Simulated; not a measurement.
# Ru2Cr6, PBE: a self-consistent calculation at fixed positions

Program: an electronic-structure code (development build), plane waves with its own PAW datasets. The cell is a known structure type with other elements put in, then strained and with its atoms displaced. It was generated, and needn't be a real material.

## Input

Lengths are in Å, energies in eV and positions fractional. Keys for the starting density, mixing and convergence are left out.

```yaml
crystal:
  lattice:
    - [4.696468, -0.000459, -0.027316]
    - [-0.000459, 4.707617, -0.003655]
    - [-0.027316, -0.003655, 4.689717]
  atoms:
    - { symbol: Ru, position: [0.975019, 0.981321, 0.979915] }
    - { symbol: Ru, position: [0.517423, 0.489681, 0.511134] }
    - { symbol: Cr, position: [0.26832, 0.015606, 0.534431] }
    - { symbol: Cr, position: [0.498623, 0.779076, 0.001037] }
    - { symbol: Cr, position: [0.745974, 0.994384, 0.514531] }
    - { symbol: Cr, position: [0.482487, 0.230787, 0.993338] }
    - { symbol: Cr, position: [0.030599, 0.488067, 0.73971] }
    - { symbol: Cr, position: [0.987309, 0.51664, 0.227859] }
kpoints:
  mp_grid: { grid: [4, 4, 4], shift: [0.0, 0.0, 0.0] }
magnetization:
  spin_polarized: false
scf:
  occupations: { method: fermi_dirac }
  lower_state_search: "off"
hamiltonian:
  pseudopotentials: { kind: paw }
  xc: pbe
basis:
  ecutwfc: 420
```

## Result

- Free energy: -32022.5043 eV per cell, -4002.8130 eV per atom (its zero depends on the PAW datasets)
- Energy extrapolated to zero smearing: -32022.3171 eV per cell
- Valence electrons: 116
- k-points at the start of the run: 36
- Spin: not polarised

Electrons near each atom are the smooth valence density's integral over a sphere (radii in Å: Ru 1.40, Cr 1.40). The spheres may overlap, only waves up to 11 Å⁻¹ are summed, and the values aren't ionic charges.

| Atom | Electrons |
|---|---|
| Ru 1 | 15.53 |
| Ru 2 | 15.41 |
| Cr 3 | 13.83 |
| Cr 4 | 13.92 |
| Cr 5 | 13.86 |
| Cr 6 | 13.89 |
| Cr 7 | 13.80 |
| Cr 8 | 13.68 |

Long-wave Fourier components of the smooth valence density, as its integral over the cell times exp(-iG·r), in electrons:

| h k l | d, Å | Re | Im |
|---|---|---|---|
| 0 1 0 | 4.708 | 3.53 | 0.17 |
| 1 0 0 | 4.696 | -1.92 | 0.79 |
| 0 0 1 | 4.689 | 1.12 | 6.62 |
| 1 0 -1 | 3.338 | -0.78 | -0.59 |
| 1 -1 0 | 3.325 | -0.78 | -0.80 |
| 0 1 -1 | 3.325 | 1.09 | -0.97 |
| 1 1 0 | 3.324 | -6.16 | 3.92 |
| 0 1 1 | 3.320 | 5.77 | 6.23 |
| 1 0 1 | 3.299 | 6.54 | -0.84 |
| 1 1 -1 | 2.724 | -1.79 | 1.12 |
| 1 -1 -1 | 2.722 | 0.03 | -0.63 |
| 1 -1 1 | 2.703 | -4.61 | 2.93 |
| 1 1 1 | 2.700 | -2.68 | 3.36 |
| 0 2 0 | 2.354 | 30.3 | 2.16 |

This state isn't known to be the ground state.
